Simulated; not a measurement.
# Pd4Yb2Sn3ZrNi4, a composed functional: a self-consistent calculation at fixed positions

Program: an electronic-structure code (development build), plane waves with its own PAW datasets. The cell is a stack of two films. It was generated, and needn't be a real material.

## Input

Lengths are in Å, energies in eV and positions fractional. Keys for the starting density, mixing and convergence are left out.

```yaml
crystal:
  lattice:
    - [4.758054, 0.012386, -0.032235]
    - [2.3683, -4.069325, 0.008865]
    - [-0.083991, -0.075163, 12.451592]
  atoms:
    - { symbol: Pd, position: [0.450986, 0.770688, 0.025135] }
    - { symbol: Pd, position: [0.757988, 0.103474, 0.31317] }
    - { symbol: Pd, position: [0.126583, 0.437125, 0.17871] }
    - { symbol: Pd, position: [0.449818, 0.721919, 0.465113] }
    - { symbol: Yb, position: [0.774916, 0.100981, 0.106388] }
    - { symbol: Yb, position: [0.084472, 0.443317, 0.417489] }
    - { symbol: Sn, position: [0.461932, 0.780606, 0.261578] }
    - { symbol: Sn, position: [0.722351, 0.12911, 0.551996] }
    - { symbol: Zr, position: [0.128162, 0.337199, 0.687655] }
    - { symbol: Ni, position: [0.909676, 0.213801, 0.892378] }
    - { symbol: Ni, position: [0.476505, 0.173619, 0.890342] }
    - { symbol: Ni, position: [0.932146, 0.705425, 0.881908] }
    - { symbol: Ni, position: [0.768727, 0.022081, 0.72837] }
    - { symbol: Sn, position: [0.410969, 0.712939, 0.767204] }
kpoints:
  mp_grid: { grid: [5, 5, 2], shift: [0.5, 0.0, 0.5] }
magnetization:
  spin_polarized: false
scf:
  occupations: { method: fermi_dirac, width: 0.0209 }
  lower_state_search: standard
hamiltonian:
  pseudopotentials: { kind: paw }
  xc: { exchange: r2scan, correlation: pbesol }
basis:
  ecutwfc: 500
```

## Result

- Free energy: -101358.3166 eV per cell, -7239.8798 eV per atom (its zero depends on the PAW datasets)
- Energy extrapolated to zero smearing: -101358.3052 eV per cell
- Valence electrons: 246
- k-points at the start of the run: 25
- Spin: not polarised

Electrons near each atom are the smooth valence density's integral over a sphere (radii in Å: Pd 1.40, Yb 1.40, Sn 1.40, Zr 1.40, Ni 1.38). The spheres may overlap, only waves up to 11 Å⁻¹ are summed, and the values aren't ionic charges.

| Atom | Electrons |
|---|---|
| Pd 1 | 17.29 |
| Pd 2 | 17.48 |
| Pd 3 | 17.32 |
| Pd 4 | 17.50 |
| Yb 5 | 22.22 |
| Yb 6 | 22.21 |
| Sn 7 | 12.42 |
| Sn 8 | 12.58 |
| Zr 9 | 10.08 |
| Ni 10 | 17.91 |
| Ni 11 | 18.03 |
| Ni 12 | 17.93 |
| Ni 13 | 18.24 |
| Sn 14 | 12.42 |

Long-wave Fourier components of the smooth valence density, as its integral over the cell times exp(-iG·r), in electrons:

| h k l | d, Å | Re | Im |
|---|---|---|---|
| 0 0 1 | 12.450 | 20.5 | 2.05 |
| 0 0 2 | 6.225 | -4.43 | 33.3 |
| 0 0 3 | 4.150 | -24.5 | -12.2 |
| 1 0 0 | 4.118 | 1.89 | 28.8 |
| 1 1 0 | 4.100 | 1.94 | 24.2 |
| 0 1 0 | 4.075 | 19.1 | -14.3 |
| 1 0 -1 | 3.931 | 8.74 | 12.0 |
| 1 1 -1 | 3.901 | 13.2 | 2.78 |
| 1 0 1 | 3.889 | -9.21 | 13.7 |
| 1 1 1 | 3.888 | -2.58 | 7.13 |
| 0 1 1 | 3.887 | 20.0 | 10.9 |
| 0 1 -1 | 3.859 | 18.0 | -17.1 |
| 1 0 -2 | 3.463 | -14.1 | -13.5 |
| 1 1 -2 | 3.433 | -2.66 | -2.45 |

This state isn't known to be the ground state.
